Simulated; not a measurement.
# Sr2H2I2, LC-ωPBE: a self-consistent calculation at fixed positions

Program: an electronic-structure code (development build), plane waves with its own PAW datasets. The cell matches entry 9009184 of the Crystallography Open Database, at 1.011 times its volume per atom.

## Input

Lengths are in Å, energies in eV and positions fractional. Keys for the starting density, mixing and convergence are left out.

```yaml
crystal:
  lattice:
    - [4.386589, 0.0, 0.0]
    - [0.0, 4.386589, 0.0]
    - [0.0, 0.0, 8.480137]
  atoms:
    - { symbol: Sr, position: [0.0, 0.5, 0.2] }
    - { symbol: Sr, position: [0.5, 0.0, 0.8] }
    - { symbol: H, position: [0.0, 0.0, 0.0] }
    - { symbol: H, position: [0.5, 0.5, 0.0] }
    - { symbol: I, position: [0.0, 0.5, 0.7] }
    - { symbol: I, position: [0.5, 0.0, 0.3] }
kpoints:
  mp_grid: { grid: [3, 3, 1], shift: [0, 0, 0] }
magnetization:
  spin_polarized: false
scf:
  occupations: { method: fermi_dirac }
hamiltonian:
  pseudopotentials: { kind: paw }
  xc: lc_wpbe
basis:
  ecutwfc: 420
```

## Result

The hybrid ran on the mesh above. Its free energy and density were then corrected to a 4×4×2 mesh, by adding the change that a PBE run showed between the two meshes.

- Free energy: -22150.6685 eV per cell, -3691.7781 eV per atom (its zero depends on the PAW datasets)
- Valence electrons: 56
- k-points at the start of the run: 3
- Spin: not polarised

Electrons near each atom are the smooth valence density's integral over a sphere (radii in Å: Sr 1.40, H 0.66, I 1.40). The spheres may overlap, only waves up to 11 Å⁻¹ are summed, and the values aren't ionic charges.

| Atom | Electrons |
|---|---|
| Sr 1 | 7.93 |
| Sr 2 | 7.93 |
| H 3 | 0.61 |
| H 4 | 0.61 |
| I 5 | 15.22 |
| I 6 | 15.22 |

Long-wave Fourier components of the smooth valence density, as its integral over the cell times exp(-iG·r), in electrons:

| h k l | d, Å | Re | Im |
|---|---|---|---|
| 0 0 1 | 8.480 | -2.20 | 0.00 |
| 0 0 2 | 4.240 | -29.0 | 0.00 |
| 0 1 1 | 3.896 | 0.00 | -12.2 |
| 0 1 -1 | 3.896 | 0.00 | 12.2 |
| 1 0 1 | 3.896 | 0.00 | 12.2 |
| 1 0 -1 | 3.896 | 0.00 | -12.2 |
| 1 1 0 | 3.102 | -28.7 | 0.00 |
| 1 -1 0 | 3.102 | -28.7 | 0.00 |
| 0 1 2 | 3.049 | 0.00 | 17.7 |
| 0 1 -2 | 3.049 | 0.00 | -17.7 |
| 1 0 2 | 3.049 | 0.00 | -17.7 |
| 1 0 -2 | 3.049 | 0.00 | 17.7 |
| 1 1 1 | 2.913 | 4.96 | 0.00 |
| 1 1 -1 | 2.913 | 4.96 | 0.00 |

This state isn't known to be the ground state.
